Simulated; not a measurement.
# Ni2Sb2Ho2, PBE: a self-consistent calculation at fixed positions

Program: an electronic-structure code (development build), plane waves with its own PAW datasets. The cell matches entry 1537832 of the Crystallography Open Database, at 0.983 times its volume per atom.

## Input

Lengths are in Å, energies in eV and positions fractional. Keys for the starting density, mixing and convergence are left out.

```yaml
crystal:
  lattice:
    - [3.12750902, 3.12750902, 6.25501804]
    - [-3.12750902, 3.12750902, 0.0]
    - [3.12750902, 3.12750902, 0.0]
  atoms:
    - { symbol: Ni, position: [0.25, 0.0, 0.25], spin: 2.0 }
    - { symbol: Ni, position: [0.75, 0.5, 0.25], spin: 2.0 }
    - { symbol: Sb, position: [0.0, 0.0, 0.0] }
    - { symbol: Sb, position: [0.5, 0.5, 0.0] }
    - { symbol: Ho, position: [0.0, 0.5, 0.5], spin: 4.0 }
    - { symbol: Ho, position: [0.5, 0.0, 0.5], spin: 4.0 }
kpoints:
  mp_grid: { grid: [3, 4, 5], shift: [0.5, 0.0, 0.5] }
magnetization:
  spin_polarized: true
scf:
  occupations: { method: fermi_dirac }
hamiltonian:
  pseudopotentials: { kind: paw }
  xc: pbe
basis:
  ecutwfc: 420
```

## Result

- Free energy: -47291.7690 eV per cell, -7881.9615 eV per atom (its zero depends on the PAW datasets)
- Energy extrapolated to zero smearing: -47291.6881 eV per cell
- Valence electrons: 108
- k-points at the start of the run: 24
- Spin: collinear
- Total spin moment of the cell: about 7.7 μB

Electrons near each atom are the smooth valence density's integral over a sphere (radii in Å: Ni 1.38, Sb 1.40, Ho 1.40). The spheres may overlap, only waves up to 11 Å⁻¹ are summed, and the values aren't ionic charges. The spin moments are the program's own, from other spheres that don't overlap.

| Atom | Electrons | Spin moment, μB |
|---|---|---|
| Ni 1 | 17.82 | 0.08 |
| Ni 2 | 17.82 | 0.08 |
| Sb 3 | 13.26 | 0.00 |
| Sb 4 | 13.26 | 0.00 |
| Ho 5 | 18.98 | 3.74 |
| Ho 6 | 18.98 | 3.74 |

Long-wave Fourier components of the smooth valence density, as its integral over the cell times exp(-iG·r), in electrons:

| h k l | d, Å | Re | Im |
|---|---|---|---|
| 1 1 0 | 3.611 | -9.79 | -29.6 |
| 1 -1 0 | 3.611 | -9.79 | -29.6 |
| 0 0 1 | 3.611 | -9.79 | -29.6 |
| 2 0 1 | 3.611 | -9.79 | 29.6 |
| 2 0 0 | 3.127 | 18.3 | 0.01 |
| 1 1 1 | 3.127 | 18.3 | 0.01 |
| 1 -1 1 | 3.127 | 18.3 | 0.01 |
| 0 2 0 | 2.212 | 56.6 | 0.00 |
| 1 1 -1 | 2.212 | 56.5 | 0.00 |
| 1 -1 -1 | 2.212 | 56.5 | 0.00 |
| 3 1 1 | 2.212 | 56.5 | -0.01 |
| 3 -1 1 | 2.212 | 56.5 | -0.01 |
| 2 0 2 | 2.212 | 56.5 | 0.00 |
| 2 0 -1 | 1.886 | -6.48 | -19.8 |

This state isn't known to be the ground state. An open f shell has many self-consistent states, and a run often ends in a higher one.
